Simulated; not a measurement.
# Br4Tl2, LDA: a self-consistent calculation at fixed positions

Program: an electronic-structure code (development build), plane waves with its own PAW datasets. The cell is a known structure type with other elements put in, then strained and with its atoms displaced. It was generated, and needn't be a real material.

## Input

Lengths are in Å, energies in eV and positions fractional. Keys for the starting density, mixing and convergence are left out.

```yaml
crystal:
  lattice:
    - [2.054115, 3.661085, -0.02615]
    - [-2.047276, 3.657136, -0.042949]
    - [0.052952, -0.125751, 13.031925]
  atoms:
    - { symbol: Br, position: [0.322022, 0.350957, 0.996667] }
    - { symbol: Br, position: [0.658309, 0.659051, 0.498293] }
    - { symbol: Tl, position: [0.322591, 0.323903, 0.378448] }
    - { symbol: Tl, position: [0.666031, 0.700332, 0.864804] }
    - { symbol: Br, position: [0.999372, 0.016967, 0.244304] }
    - { symbol: Br, position: [0.015121, 0.99192, 0.752226] }
kpoints:
  mp_grid: { grid: [5, 5, 2], shift: [0.5, 0.0, 0.5] }
magnetization:
  spin_polarized: false
scf:
  occupations: { method: fermi_dirac }
  lower_state_search: "off"
hamiltonian:
  pseudopotentials: { kind: paw }
  xc: lda
basis:
  ecutwfc: 420
```

## Result

- Free energy: -33071.0606 eV per cell, -5511.8434 eV per atom (its zero depends on the PAW datasets)
- Energy extrapolated to zero smearing: -33070.9562 eV per cell
- Valence electrons: 54
- k-points at the start of the run: 25
- Spin: not polarised

Electrons near each atom are the smooth valence density's integral over a sphere (radii in Å: Br 1.40, Tl 1.40). The spheres may overlap, only waves up to 11 Å⁻¹ are summed, and the values aren't ionic charges.

| Atom | Electrons |
|---|---|
| Br 1 | 5.97 |
| Br 2 | 6.01 |
| Tl 3 | 11.20 |
| Tl 4 | 11.23 |
| Br 5 | 5.96 |
| Br 6 | 6.03 |

Long-wave Fourier components of the smooth valence density, as its integral over the cell times exp(-iG·r), in electrons:

| h k l | d, Å | Re | Im |
|---|---|---|---|
| 0 0 1 | 13.030 | -0.42 | 0.78 |
| 0 0 2 | 6.515 | -0.91 | 22.0 |
| 0 0 3 | 4.343 | -2.24 | -1.61 |
| 1 1 0 | 3.659 | -6.18 | -0.26 |
| 1 0 0 | 3.581 | -3.86 | -0.84 |
| 0 1 0 | 3.575 | -2.93 | 0.39 |
| 1 1 -1 | 3.540 | -8.62 | -1.31 |
| 1 1 1 | 3.505 | 8.45 | -2.66 |
| 0 1 -1 | 3.462 | 11.9 | 3.53 |
| 1 0 -1 | 3.455 | 9.97 | 3.98 |
| 1 0 1 | 3.451 | -9.07 | 2.81 |
| 0 1 1 | 3.433 | -9.95 | 4.77 |
| 0 0 4 | 3.257 | -1.78 | -0.56 |
| 1 1 -2 | 3.216 | -8.25 | 10.9 |

This state isn't known to be the ground state.
